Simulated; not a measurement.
# B6, r2SCAN: a self-consistent calculation at fixed positions

Program: an electronic-structure code (development build), plane waves with its own PAW datasets. The cell is a crystal's, with a point defect. It was generated, and needn't be a real material.

## Input

Lengths are in Å, energies in eV and positions fractional. Keys for the starting density, mixing and convergence are left out.

```yaml
crystal:
  lattice:
    - [4.157619, 0.000478, -0.001759]
    - [0.000478, 4.149649, -0.003308]
    - [-0.001759, -0.003308, 4.149802]
  atoms:
    - { symbol: B, position: [0.009421, 0.947907, 0.288194] }
    - { symbol: B, position: [0.971965, 0.02772, 0.740514] }
    - { symbol: B, position: [0.314555, 0.963702, 0.025361] }
    - { symbol: B, position: [0.703534, 0.976412, 0.985382] }
    - { symbol: B, position: [0.983229, 0.30178, 0.98203] }
    - { symbol: B, position: [0.950149, 0.709883, 0.997488] }
kpoints:
  mp_grid: { grid: [4, 4, 4], shift: [0.0, 0.0, 0.0] }
magnetization:
  spin_polarized: false
scf:
  occupations: { method: cold, width: 0.1675 }
  lower_state_search: "off"
hamiltonian:
  pseudopotentials: { kind: paw }
  xc: r2scan
basis:
  ecutwfc: 500
```

## Result

- Free energy: -934.4177 eV per cell, -155.7363 eV per atom (its zero depends on the PAW datasets)
- Energy extrapolated to zero smearing: -934.4183 eV per cell
- Valence electrons: 18
- k-points at the start of the run: 36
- Spin: not polarised

Electrons near each atom are the smooth valence density's integral over a sphere (radii in Å: B 1.15). The spheres may overlap, only waves up to 11 Å⁻¹ are summed, and the values aren't ionic charges.

| Atom | Electrons |
|---|---|
| B 1 | 3.32 |
| B 2 | 3.71 |
| B 3 | 3.23 |
| B 4 | 3.94 |
| B 5 | 3.36 |
| B 6 | 3.83 |

Long-wave Fourier components of the smooth valence density, as its integral over the cell times exp(-iG·r), in electrons:

| h k l | d, Å | Re | Im |
|---|---|---|---|
| 1 0 0 | 4.158 | 6.44 | 1.20 |
| 0 0 1 | 4.150 | 7.34 | 0.22 |
| 0 1 0 | 4.150 | 6.59 | 1.10 |
| 1 0 -1 | 2.938 | 2.10 | 0.48 |
| 1 1 0 | 2.937 | 0.69 | 0.18 |
| 1 -1 0 | 2.937 | 1.06 | 0.12 |
| 0 1 -1 | 2.937 | 0.67 | 0.56 |
| 1 0 1 | 2.936 | 0.69 | 1.05 |
| 0 1 1 | 2.932 | 2.48 | 0.56 |
| 1 1 -1 | 2.400 | -1.60 | -0.10 |
| 1 -1 1 | 2.398 | -2.19 | 0.28 |
| 1 -1 -1 | 2.397 | -0.10 | 0.05 |
| 1 1 1 | 2.396 | -1.36 | 0.00 |
| 2 0 0 | 2.079 | 1.48 | 0.76 |

This state isn't known to be the ground state.
